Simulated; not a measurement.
# Ru3Lu12B, BLYP: a self-consistent calculation at fixed positions

Program: an electronic-structure code (development build), plane waves with its own PAW datasets. The system is an isolated atom, molecule or cluster in a periodic box.

## Input

Lengths are in Å, energies in eV and positions fractional. Keys for the starting density, mixing and convergence are left out.

```yaml
crystal:
  lattice:
    - [17.472492, 0.0, 0.0]
    - [0.0, 17.472492, 0.0]
    - [0.0, 0.0, 17.472492]
  atoms:
    - { symbol: Ru, position: [0.5, 0.5, 0.5] }
    - { symbol: Lu, position: [0.561282718, 0.643581314, 0.55273134] }
    - { symbol: Lu, position: [0.395076076, 0.5, 0.380181144] }
    - { symbol: Lu, position: [0.401775384, 0.643581314, 0.493926233] }
    - { symbol: Lu, position: [0.55458341, 0.5, 0.321376037] }
    - { symbol: Lu, position: [0.714090744, 0.5, 0.380181144] }
    - { symbol: Lu, position: [0.235568741, 0.5, 0.321376037] }
    - { symbol: Ru, position: [0.340492666, 0.5, 0.546657573] }
    - { symbol: Lu, position: [0.561282718, 0.356418686, 0.55273134] }
    - { symbol: Lu, position: [0.401775384, 0.356418686, 0.493926233] }
    - { symbol: Lu, position: [0.242268049, 0.643581314, 0.55273134] }
    - { symbol: Lu, position: [0.720790052, 0.356418686, 0.493926233] }
    - { symbol: Lu, position: [0.720790052, 0.643581314, 0.493926233] }
    - { symbol: Lu, position: [0.242268049, 0.356418686, 0.55273134] }
    - { symbol: Ru, position: [0.615866128, 0.356418686, 0.374107377] }
    - { symbol: B, position: [0.603233147, 0.452331004, 0.449477303] }
kpoints:
  mp_grid: { grid: [1, 1, 1], shift: [0.0, 0.0, 0.0] }
magnetization:
  spin_polarized: false
scf:
  occupations: { method: gaussian, width: 0.0455 }
  lower_state_search: "off"
hamiltonian:
  pseudopotentials: { kind: paw }
  xc: blyp
basis:
  ecutwfc: 420
```

## Result

- Free energy: -194882.6250 eV per cell, -12180.1641 eV per atom (its zero depends on the PAW datasets)
- Energy extrapolated to zero smearing: -194882.6027 eV per cell
- Valence electrons: 351
- k-points at the start of the run: 1
- Spin: not polarised

Electrons near each atom are the smooth valence density's integral over a sphere (radii in Å: Ru 1.40, Lu 1.40, B 1.15). The spheres may overlap, only waves up to 11 Å⁻¹ are summed, and the values aren't ionic charges.

| Atom | Electrons |
|---|---|
| Ru 1 | 15.12 |
| Lu 2 | 22.90 |
| Lu 3 | 23.02 |
| Lu 4 | 22.95 |
| Lu 5 | 22.91 |
| Lu 6 | 22.93 |
| Lu 7 | 22.69 |
| Ru 8 | 14.90 |
| Lu 9 | 22.91 |
| Lu 10 | 22.93 |
| Lu 11 | 22.74 |
| Lu 12 | 22.86 |
| Lu 13 | 22.78 |
| Lu 14 | 22.73 |
| Ru 15 | 15.01 |
| B 16 | 2.85 |

Long-wave Fourier components of the smooth valence density, as its integral over the cell times exp(-iG·r), in electrons:

| h k l | d, Å | Re | Im |
|---|---|---|---|
| 0 0 1 | 17.473 | -294 | -57.4 |
| 0 1 0 | 17.473 | -265 | -13.3 |
| 1 0 0 | 17.473 | -177 | -19.1 |
| 0 1 1 | 12.355 | 204 | 72.1 |
| 0 1 -1 | 12.355 | 222 | -53.3 |
| 1 0 1 | 12.355 | 164 | 43.1 |
| 1 0 -1 | 12.355 | 136 | -16.9 |
| 1 1 0 | 12.355 | 144 | 28.6 |
| 1 -1 0 | 12.355 | 127 | 9.07 |
| 1 1 1 | 10.088 | -118 | -56.1 |
| 1 1 -1 | 10.088 | -117 | 17.4 |
| 1 -1 1 | 10.088 | -119 | -30.5 |
| 1 -1 -1 | 10.088 | -91.5 | 19.6 |
| 0 0 2 | 8.736 | 172 | 41.8 |

This state isn't known to be the ground state.
